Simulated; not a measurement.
# TiCs2Cl6, a composed functional: a self-consistent calculation at fixed positions

Program: an electronic-structure code (development build), plane waves with its own PAW datasets. The cell is strained, with displaced atoms. It was generated, and needn't be a real material.

## Input

Lengths are in Å, energies in eV and positions fractional. Keys for the starting density, mixing and convergence are left out.

```yaml
crystal:
  lattice:
    - [-0.122938, 5.192181, 5.113138]
    - [5.19502, -0.139004, 5.129203]
    - [5.072757, 5.085985, -0.016742]
  atoms:
    - { symbol: Ti, position: [0.001642, 0.991955, 0.001728] }
    - { symbol: Cs, position: [0.224664, 0.255562, 0.260863] }
    - { symbol: Cs, position: [0.764329, 0.743568, 0.748428] }
    - { symbol: Cl, position: [0.770554, 0.238117, 0.230146] }
    - { symbol: Cl, position: [0.223163, 0.764513, 0.253177] }
    - { symbol: Cl, position: [0.224076, 0.785513, 0.758241] }
    - { symbol: Cl, position: [0.748471, 0.223057, 0.778293] }
    - { symbol: Cl, position: [0.232169, 0.221154, 0.77863] }
    - { symbol: Cl, position: [0.775723, 0.781732, 0.219811] }
kpoints:
  mp_grid: { grid: [3, 3, 3], shift: [0.0, 0.5, 0.5] }
magnetization:
  spin_polarized: false
scf:
  occupations: { method: fermi_dirac }
  lower_state_search: "off"
hamiltonian:
  pseudopotentials: { kind: paw }
  xc: { exchange: r2scan, correlation: pbe }
basis:
  ecutwfc: 500
```

## Result

- Free energy: -20396.2332 eV per cell, -2266.2481 eV per atom (its zero depends on the PAW datasets)
- Energy extrapolated to zero smearing: -20396.2332 eV per cell
- Valence electrons: 72
- k-points at the start of the run: 14
- Spin: not polarised

Electrons near each atom are the smooth valence density's integral over a sphere (radii in Å: Ti 1.40, Cs 1.40, Cl 1.28). The spheres may overlap, only waves up to 11 Å⁻¹ are summed, and the values aren't ionic charges.

| Atom | Electrons |
|---|---|
| Ti 1 | 10.85 |
| Cs 2 | 6.69 |
| Cs 3 | 6.69 |
| Cl 4 | 6.24 |
| Cl 5 | 6.24 |
| Cl 6 | 6.26 |
| Cl 7 | 6.23 |
| Cl 8 | 6.26 |
| Cl 9 | 6.29 |

Long-wave Fourier components of the smooth valence density, as the integral over the cell of the density times exp(-iG·r), in electrons:

| h k l | d, Å | Re | Im |
|---|---|---|---|
| 0 1 0 | 6.083 | 15.2 | 0.31 |
| 1 0 0 | 6.058 | 16.1 | 0.05 |
| 0 0 1 | 5.897 | 13.7 | -0.14 |
| 1 1 1 | 5.871 | 12.5 | 0.15 |
| 1 0 1 | 5.204 | 9.02 | 0.21 |
| 0 1 1 | 5.191 | 9.27 | 0.40 |
| 1 1 0 | 5.130 | 9.56 | 1.10 |
| 1 -1 0 | 3.765 | 8.16 | -1.63 |
| 0 1 -1 | 3.665 | 8.32 | -1.30 |
| 1 0 -1 | 3.649 | 7.93 | 2.60 |
| 1 2 1 | 3.648 | 8.19 | 2.49 |
| 2 1 1 | 3.642 | 7.77 | -0.12 |
| 1 1 2 | 3.592 | 7.48 | 0.25 |
| 1 -1 1 | 3.180 | 9.32 | -0.23 |

This state isn't known to be the ground state.
